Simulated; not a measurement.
# O2Cl2Ti2, r2SCAN +U: a self-consistent calculation at fixed positions

Program: an electronic-structure code (development build), plane waves with its own PAW datasets. The cell matches entry 1534961 of the Crystallography Open Database, at 1.012 times its volume per atom.

## Input

Lengths are in Å, energies in eV and positions fractional. Keys for the starting density, mixing and convergence are left out.

```yaml
crystal:
  lattice:
    - [3.80151047, 0.0, 0.0]
    - [0.0, 3.37476933, 0.0]
    - [0.0, 0.0, 8.07795871]
  atoms:
    - { symbol: O, position: [0.75, 0.75, 0.9446] }
    - { symbol: O, position: [0.25, 0.25, 0.0554] }
    - { symbol: Cl, position: [0.25, 0.25, 0.66804] }
    - { symbol: Cl, position: [0.75, 0.75, 0.33196] }
    - { symbol: Ti, position: [0.25, 0.75, 0.88068] }
    - { symbol: Ti, position: [0.75, 0.25, 0.11932] }
kpoints:
  mp_grid: { grid: [5, 5, 3], shift: [0.0, 0.5, 0.5] }
magnetization:
  spin_polarized: true
scf:
  occupations: { method: fermi_dirac }
hamiltonian:
  pseudopotentials: { kind: paw }
  xc: r2scan
  hubbard:
    projectors: all-electron-ortho-atomic
    sites: [{ species: Ti, l: d, u_eff: 2.61 }]
basis:
  ecutwfc: 500
```

## Result

- Free energy: -8320.4557 eV per cell, -1386.7426 eV per atom (its zero depends on the PAW datasets)
- Energy extrapolated to zero smearing: -8320.4557 eV per cell
- Valence electrons: 50
- k-points at the start of the run: 18
- Spin: collinear
- Total spin moment of the cell: about 2.0 μB

Electrons near each atom are the smooth valence density's integral over a sphere (radii in Å: O 0.95, Cl 1.28, Ti 1.40). The spheres may overlap, only waves up to 11 Å⁻¹ are summed, and the values aren't ionic charges. The spin moments are the program's own, from other spheres that don't overlap.

| Atom | Electrons | Spin moment, μB |
|---|---|---|
| O 1 | 5.82 | -0.01 |
| O 2 | 5.82 | -0.01 |
| Cl 3 | 6.30 | 0.01 |
| Cl 4 | 6.30 | 0.01 |
| Ti 5 | 11.19 | 0.71 |
| Ti 6 | 11.19 | 0.71 |

Long-wave Fourier components of the smooth valence density, as its integral over the cell times exp(-iG·r), in electrons:

| h k l | d, Å | Re | Im |
|---|---|---|---|
| 0 0 1 | 8.078 | 20.5 | 0.00 |
| 0 0 2 | 4.039 | 4.23 | 0.00 |
| 1 0 1 | 3.440 | 14.7 | 0.00 |
| 1 0 -1 | 3.440 | -14.7 | 0.00 |
| 0 1 1 | 3.114 | -6.65 | 0.00 |
| 0 1 -1 | 3.114 | 6.65 | 0.00 |
| 1 0 2 | 2.768 | 2.77 | 0.00 |
| 1 0 -2 | 2.768 | -2.77 | 0.00 |
| 0 0 3 | 2.693 | 1.97 | 0.00 |
| 0 1 2 | 2.590 | -22.5 | 0.00 |
| 0 1 -2 | 2.590 | 22.5 | 0.00 |
| 1 1 0 | 2.524 | -0.72 | 0.00 |
| 1 -1 0 | 2.524 | 0.72 | 0.00 |
| 1 1 1 | 2.409 | 3.82 | 0.00 |

This state isn't known to be the ground state.
